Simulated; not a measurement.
# Zr4C2S2, PBE: a self-consistent calculation at fixed positions

Program: an electronic-structure code (development build), plane waves with its own PAW datasets. The cell is strained, with displaced atoms. It was generated, and needn't be a real material.

## Input

Lengths are in Å, energies in eV and positions fractional. Keys for the starting density, mixing and convergence are left out.

```yaml
crystal:
  lattice:
    - [1.724317, 2.943756, -0.003626]
    - [-1.709132, 2.93499, 0.002027]
    - [-0.020156, -0.003291, 12.203003]
  atoms:
    - { symbol: Zr, position: [0.336987, 0.344682, 0.104044] }
    - { symbol: Zr, position: [0.694195, 0.688527, 0.603195] }
    - { symbol: Zr, position: [0.354662, 0.290683, 0.409295] }
    - { symbol: Zr, position: [0.681892, 0.654385, 0.899602] }
    - { symbol: C, position: [0.044648, 0.992997, 0.002432] }
    - { symbol: C, position: [0.998569, 0.018624, 0.49433] }
    - { symbol: S, position: [0.630013, 0.674777, 0.246182] }
    - { symbol: S, position: [0.332214, 0.344883, 0.752844] }
kpoints:
  mp_grid: { grid: [6, 6, 2], shift: [0.5, 0.0, 0.5] }
magnetization:
  spin_polarized: false
scf:
  occupations: { method: fermi_dirac }
  lower_state_search: "off"
hamiltonian:
  pseudopotentials: { kind: paw }
  xc: pbe
basis:
  ecutwfc: 420
```

## Result

- Free energy: -19051.8021 eV per cell, -2381.4753 eV per atom (its zero depends on the PAW datasets)
- Energy extrapolated to zero smearing: -19051.7674 eV per cell
- Valence electrons: 68
- k-points at the start of the run: 36
- Spin: not polarised

Electrons near each atom are the smooth valence density's integral over a sphere (radii in Å: Zr 1.40, C 1.06, S 1.32). The spheres may overlap, only waves up to 11 Å⁻¹ are summed, and the values aren't ionic charges.

| Atom | Electrons |
|---|---|
| Zr 1 | 10.27 |
| Zr 2 | 10.22 |
| Zr 3 | 10.36 |
| Zr 4 | 10.23 |
| C 5 | 3.86 |
| C 6 | 3.95 |
| S 7 | 5.55 |
| S 8 | 5.57 |

Long-wave Fourier components of the smooth valence density, as the integral over the cell of the density times exp(-iG·r), in electrons:

| h k l | d, Å | Re | Im |
|---|---|---|---|
| 0 0 1 | 12.203 | -0.19 | 0.33 |
| 0 0 2 | 6.101 | 9.77 | -0.59 |
| 0 0 3 | 4.068 | -2.03 | -0.74 |
| 0 0 4 | 3.051 | -8.69 | 2.21 |
| 1 0 0 | 2.971 | -9.39 | 0.15 |
| 0 1 0 | 2.958 | -8.03 | -0.28 |
| 1 1 0 | 2.939 | -10.5 | 0.06 |
| 1 0 -1 | 2.889 | 7.73 | -2.28 |
| 1 0 1 | 2.885 | -7.58 | 0.66 |
| 0 1 1 | 2.877 | -9.71 | 0.03 |
| 0 1 -1 | 2.873 | 5.20 | 1.75 |
| 1 1 -1 | 2.858 | -4.16 | 0.45 |
| 1 1 1 | 2.857 | 8.00 | -2.22 |
| 1 0 -2 | 2.675 | 3.73 | 0.08 |

This state isn't known to be the ground state.
